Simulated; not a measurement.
# GaCo2Hf, PBE: a self-consistent calculation at fixed positions

Program: an electronic-structure code (development build), plane waves with its own PAW datasets. The cell is a known structure type with other elements put in, then strained and with its atoms displaced. It was generated, and needn't be a real material.

## Input

Lengths are in Å, energies in eV and positions fractional. Keys for the starting density, mixing and convergence are left out.

```yaml
crystal:
  lattice:
    - [-0.026165, 3.107919, 3.079341]
    - [3.096649, 0.017507, 3.035669]
    - [3.172061, 3.139659, -0.057905]
  atoms:
    - { symbol: Ga, position: [0.021812, 0.955293, 0.013426] }
    - { symbol: Co, position: [0.253952, 0.208369, 0.266364] }
    - { symbol: Co, position: [0.625993, 0.813898, 0.821796] }
    - { symbol: Hf, position: [0.46366, 0.51655, 0.53919] }
kpoints:
  mp_grid: { grid: [5, 5, 5], shift: [0.0, 0.5, 0.0] }
magnetization:
  spin_polarized: false
scf:
  occupations: { method: fermi_dirac }
  lower_state_search: "off"
hamiltonian:
  pseudopotentials: { kind: paw }
  xc: pbe
basis:
  ecutwfc: 420
```

## Result

- Free energy: -29757.4220 eV per cell, -7439.3555 eV per atom (its zero depends on the PAW datasets)
- Energy extrapolated to zero smearing: -29757.3586 eV per cell
- Valence electrons: 73
- k-points at the start of the run: 63
- Spin: not polarised

Electrons near each atom are the smooth valence density's integral over a sphere (radii in Å: Ga 1.40, Co 1.39, Hf 1.40). The spheres may overlap, only waves up to 11 Å⁻¹ are summed, and the values aren't ionic charges.

| Atom | Electrons |
|---|---|
| Ga 1 | 12.30 |
| Co 2 | 16.77 |
| Co 3 | 16.93 |
| Hf 4 | 24.13 |

Long-wave Fourier components of the smooth valence density, as the integral over the cell of the density times exp(-iG·r), in electrons:

| h k l | d, Å | Re | Im |
|---|---|---|---|
| 0 0 1 | 3.661 | -4.28 | 2.59 |
| 1 0 0 | 3.612 | -19.1 | -9.75 |
| 1 1 1 | 3.572 | -12.1 | 2.85 |
| 0 1 0 | 3.546 | -0.65 | 4.12 |
| 0 1 1 | 3.146 | 4.71 | 3.39 |
| 1 0 1 | 3.115 | 1.89 | -4.90 |
| 1 1 0 | 3.085 | 2.33 | -4.26 |
| 1 0 -1 | 2.239 | 33.6 | 16.6 |
| 1 1 2 | 2.231 | 39.7 | -9.99 |
| 0 1 -1 | 2.197 | 40.0 | 8.73 |
| 1 -1 0 | 2.196 | 33.2 | 7.98 |
| 2 1 1 | 2.187 | 38.8 | 8.66 |
| 1 2 1 | 2.168 | 38.2 | -1.23 |
| 0 1 2 | 1.918 | -12.4 | 14.1 |

This state isn't known to be the ground state. Spin polarisation was switched off, and a magnetic state may lie much lower.
